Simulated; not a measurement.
# Co6C2H2, a composed functional: a self-consistent calculation at fixed positions

Program: an electronic-structure code (development build), plane waves with its own PAW datasets. The cell is a slab in vacuum. It was generated, and needn't be a real material.

## Input

Lengths are in Å, energies in eV and positions fractional. Keys for the starting density, mixing and convergence are left out.

```yaml
crystal:
  lattice:
    - [5.268448, 0.0, 0.0]
    - [0.100004, 4.637161, 0.0]
    - [0.0, 0.0, 20.01862271]
  atoms:
    - { symbol: Co, position: [0.024663, 0.892101, 0.48935378] }
    - { symbol: Co, position: [0.508028, 0.122333, 0.42460464] }
    - { symbol: Co, position: [0.9969, 0.460685, 0.43307269] }
    - { symbol: Co, position: [0.494888, 0.590382, 0.50859992] }
    - { symbol: Co, position: [0.006433, 0.362191, 0.57539537] }
    - { symbol: Co, position: [0.502623, 0.051124, 0.55613692] }
    - { symbol: C, position: [0.085535, 0.768104, 0.43179914] }
    - { symbol: C, position: [0.578341, 0.768226, 0.56529368] }
    - { symbol: H, position: [0.237639, 0.7427, 0.42726107] }
    - { symbol: H, position: [0.711653, 0.758503, 0.56372292] }
kpoints:
  mp_grid: { grid: [4, 4, 1], shift: [0.5, 0.0, 0.0] }
magnetization:
  spin_polarized: false
scf:
  occupations: { method: fermi_dirac, width: 0.0116 }
  lower_state_search: "off"
hamiltonian:
  pseudopotentials: { kind: paw }
  xc: { exchange: { pbe: 0.76, rpbe: 0.24 }, correlation: vwn5 }
efield:
  axis: 3
  dipole_correction: true
  amplitude: 0.051
basis:
  ecutwfc: 420
```

## Result

- Free energy: -31454.4786 eV per cell, -3145.4479 eV per atom (its zero depends on the PAW datasets)
- Energy extrapolated to zero smearing: -31454.4677 eV per cell
- Valence electrons: 112
- k-points at the start of the run: 8
- Spin: not polarised

Electrons near each atom are the smooth valence density's integral over a sphere (radii in Å: Co 1.39, C 1.06, H 0.66). The spheres may overlap, only waves up to 11 Å⁻¹ are summed, and the values aren't ionic charges.

| Atom | Electrons |
|---|---|
| Co 1 | 17.94 |
| Co 2 | 16.02 |
| Co 3 | 17.28 |
| Co 4 | 17.51 |
| Co 5 | 15.96 |
| Co 6 | 17.77 |
| C 7 | 6.77 |
| C 8 | 6.57 |
| H 9 | 1.33 |
| H 10 | 1.58 |

Long-wave Fourier components of the smooth valence density, as its integral over the cell times exp(-iG·r), in electrons:

| h k l | d, Å | Re | Im |
|---|---|---|---|
| 0 0 1 | 20.019 | -104 | -1.40 |
| 0 0 2 | 10.009 | 81.8 | 2.19 |
| 0 0 3 | 6.673 | -51.4 | -1.99 |
| 1 0 0 | 5.267 | -0.43 | -2.30 |
| 1 0 1 | 5.094 | -0.61 | 0.24 |
| 1 0 -1 | 5.094 | 2.24 | 4.34 |
| 0 0 4 | 5.005 | 19.7 | 0.80 |
| 1 0 2 | 4.661 | 0.73 | 2.48 |
| 1 0 -2 | 4.661 | -4.41 | -7.01 |
| 0 1 0 | 4.637 | 0.53 | -4.43 |
| 0 1 1 | 4.518 | 0.14 | 2.39 |
| 0 1 -1 | 4.518 | -1.59 | 2.10 |
| 0 1 2 | 4.208 | -0.38 | 3.08 |
| 0 1 -2 | 4.208 | 2.80 | 4.34 |

This state isn't known to be the ground state.
